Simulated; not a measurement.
# Ru4Pd2O8, a composed functional +U: a self-consistent calculation at fixed positions

Program: an electronic-structure code (development build), plane waves with its own PAW datasets. The cell is a known structure type with other elements put in, then strained and with its atoms displaced. It was generated, and needn't be a real material.

## Input

Lengths are in Å, energies in eV and positions fractional. Keys for the starting density, mixing and convergence are left out.

```yaml
crystal:
  lattice:
    - [0.005393, 0.003563, 5.21639]
    - [3.806809, -3.822186, 2.60953]
    - [3.7925, 3.81327, -2.60166]
  atoms:
    - { symbol: Ru, position: [0.32808, 0.855044, 0.492001] }
    - { symbol: Ru, position: [0.158607, 0.504281, 0.837938] }
    - { symbol: Ru, position: [0.684281, 0.135764, 0.497895] }
    - { symbol: Ru, position: [0.814533, 0.509436, 0.135867] }
    - { symbol: Pd, position: [0.189756, 0.000577, 0.008765] }
    - { symbol: Pd, position: [0.669224, 0.015598, 0.002179] }
    - { symbol: O, position: [0.258387, 0.11194, 0.309002] }
    - { symbol: O, position: [0.355242, 0.692664, 0.105051] }
    - { symbol: O, position: [0.030781, 0.909025, 0.684746] }
    - { symbol: O, position: [0.93777, 0.28457, 0.875856] }
    - { symbol: O, position: [0.749982, 0.687636, 0.888167] }
    - { symbol: O, position: [0.842602, 0.89304, 0.312492] }
    - { symbol: O, position: [0.557831, 0.312578, 0.117238] }
    - { symbol: O, position: [0.438056, 0.108702, 0.686964] }
kpoints:
  mp_grid: { grid: [4, 4, 4], shift: [0.0, 0.0, 0.0] }
magnetization:
  spin_polarized: false
scf:
  occupations: { method: tetrahedron }
  lower_state_search: "off"
hamiltonian:
  pseudopotentials: { kind: paw }
  xc: { exchange: r2scan, correlation: pbesol }
  hubbard:
    projectors: all-electron-ortho-atomic
    sites:
      - { species: Pd, l: d, u_eff: 3.94 }
      - { species: Ru, l: d, u_eff: 1.62 }
total_charge: -2
basis:
  ecutwfc: 500
```

## Result

- Free energy: -42072.6038 eV per cell, -3005.1860 eV per atom (its zero depends on the PAW datasets)
- Valence electrons: 150
- k-points at the start of the run: 36
- Spin: not polarised

Electrons near each atom are the smooth valence density's integral over a sphere (radii in Å: Ru 1.40, Pd 1.40, O 0.95). The spheres may overlap, only waves up to 11 Å⁻¹ are summed, and the values aren't ionic charges.

| Atom | Electrons |
|---|---|
| Ru 1 | 15.70 |
| Ru 2 | 15.43 |
| Ru 3 | 16.30 |
| Ru 4 | 15.71 |
| Pd 5 | 20.04 |
| Pd 6 | 19.59 |
| O 7 | 6.04 |
| O 8 | 5.98 |
| O 9 | 6.03 |
| O 10 | 6.02 |
| O 11 | 5.96 |
| O 12 | 6.02 |
| O 13 | 5.98 |
| O 14 | 5.99 |

Eigenvalues of the Hubbard occupation matrices (for one spin):

- Ru 1 4d: 0.32 0.50 0.79 0.93 0.93
- Ru 2 4d: 0.35 0.38 0.85 0.94 0.95
- Ru 3 4d: 0.39 0.54 0.60 0.90 0.94
- Ru 4 4d: 0.36 0.51 0.68 0.92 0.96
- Pd 5 4d: 0.50 0.93 0.97 0.97 0.97
- Pd 6 4d: 0.49 0.93 0.97 0.98 0.98

Long-wave Fourier components of the smooth valence density, as its integral over the cell times exp(-iG·r), in electrons:

| h k l | d, Å | Re | Im |
|---|---|---|---|
| 0 1 0 | 5.394 | 31.1 | -0.73 |
| 0 0 1 | 5.381 | 28.1 | -0.33 |
| 1 0 0 | 4.311 | -1.18 | 1.64 |
| 1 1 -1 | 4.305 | 0.94 | -1.11 |
| 1 1 0 | 4.305 | -1.70 | -0.91 |
| 1 0 -1 | 4.296 | -0.39 | -2.96 |
| 0 1 -1 | 3.820 | -13.3 | 1.12 |
| 0 1 1 | 3.800 | -11.1 | -2.63 |
| 1 -1 0 | 2.858 | -21.3 | -8.59 |
| 1 2 -1 | 2.857 | -18.9 | -8.90 |
| 1 0 1 | 2.857 | 17.3 | 11.7 |
| 1 2 0 | 2.853 | 20.7 | 7.88 |
| 1 1 -2 | 2.851 | 19.7 | 6.86 |
| 1 1 1 | 2.851 | -18.8 | -10.9 |

This state isn't known to be the ground state.
